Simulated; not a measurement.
# Pr2O6Al2, a composed functional: a self-consistent calculation at fixed positions

Program: an electronic-structure code (development build), plane waves with its own PAW datasets. The cell is strained, with displaced atoms. It was generated, and needn't be a real material.

## Input

Lengths are in Å, energies in eV and positions fractional. Keys for the starting density, mixing and convergence are left out.

```yaml
crystal:
  lattice:
    - [2.730774, 1.492303, 4.41687]
    - [-2.735123, 1.500813, 4.416523]
    - [0.005195, -3.032913, 4.430834]
  atoms:
    - { symbol: Pr, position: [0.279401, 0.233781, 0.24713] }
    - { symbol: Pr, position: [0.735371, 0.739502, 0.773244] }
    - { symbol: O, position: [0.756528, 0.7409, 0.247924] }
    - { symbol: O, position: [0.291193, 0.784076, 0.73251] }
    - { symbol: O, position: [0.689243, 0.231793, 0.784681] }
    - { symbol: O, position: [0.182438, 0.341719, 0.769996] }
    - { symbol: O, position: [0.735633, 0.202065, 0.279422] }
    - { symbol: O, position: [0.298703, 0.73915, 0.208159] }
    - { symbol: Al, position: [0.005798, 0.981879, 0.996151] }
    - { symbol: Al, position: [0.532682, 0.516214, 0.502688] }
kpoints:
  mp_grid: { grid: [4, 4, 4], shift: [0.5, 0.0, 0.0] }
magnetization:
  spin_polarized: false
scf:
  occupations: { method: fermi_dirac }
  lower_state_search: "off"
hamiltonian:
  pseudopotentials: { kind: paw }
  xc: { exchange: pbe, correlation: pbe }
basis:
  ecutwfc: 420
```

## Result

- Free energy: -18362.9804 eV per cell, -1836.2980 eV per atom (its zero depends on the PAW datasets)
- Energy extrapolated to zero smearing: -18362.5097 eV per cell
- Valence electrons: 68
- k-points at the start of the run: 32
- Spin: not polarised

Electrons near each atom are the smooth valence density's integral over a sphere (radii in Å: Pr 1.40, O 0.95, Al 1.40). The spheres may overlap, only waves up to 11 Å⁻¹ are summed, and the values aren't ionic charges.

| Atom | Electrons |
|---|---|
| Pr 1 | 10.43 |
| Pr 2 | 10.50 |
| O 3 | 5.90 |
| O 4 | 5.84 |
| O 5 | 5.83 |
| O 6 | 5.73 |
| O 7 | 5.73 |
| O 8 | 5.76 |
| Al 9 | 3.78 |
| Al 10 | 4.39 |

Long-wave Fourier components of the smooth valence density, as the integral over the cell of the density times exp(-iG·r), in electrons:

| h k l | d, Å | Re | Im |
|---|---|---|---|
| 1 1 1 | 4.421 | 0.75 | 0.18 |
| 0 1 0 | 4.414 | 0.03 | 1.28 |
| 1 0 0 | 4.404 | -5.37 | 0.80 |
| 0 0 1 | 4.294 | 3.07 | 0.01 |
| 1 0 1 | 3.833 | -2.84 | 0.91 |
| 0 1 1 | 3.826 | -4.15 | -2.18 |
| 1 1 0 | 3.730 | -4.20 | 0.77 |
| 1 -1 0 | 2.733 | 0.18 | 3.33 |
| 1 2 1 | 2.703 | 4.02 | 5.58 |
| 2 1 1 | 2.700 | 1.59 | -4.09 |
| 1 1 2 | 2.683 | 1.54 | -2.92 |
| 0 1 -1 | 2.647 | 1.32 | 3.09 |
| 1 0 -1 | 2.639 | 0.86 | -1.37 |
| 2 0 1 | 2.325 | 5.85 | 1.37 |

This state isn't known to be the ground state. Spin polarisation was switched off, and a magnetic state may lie much lower.
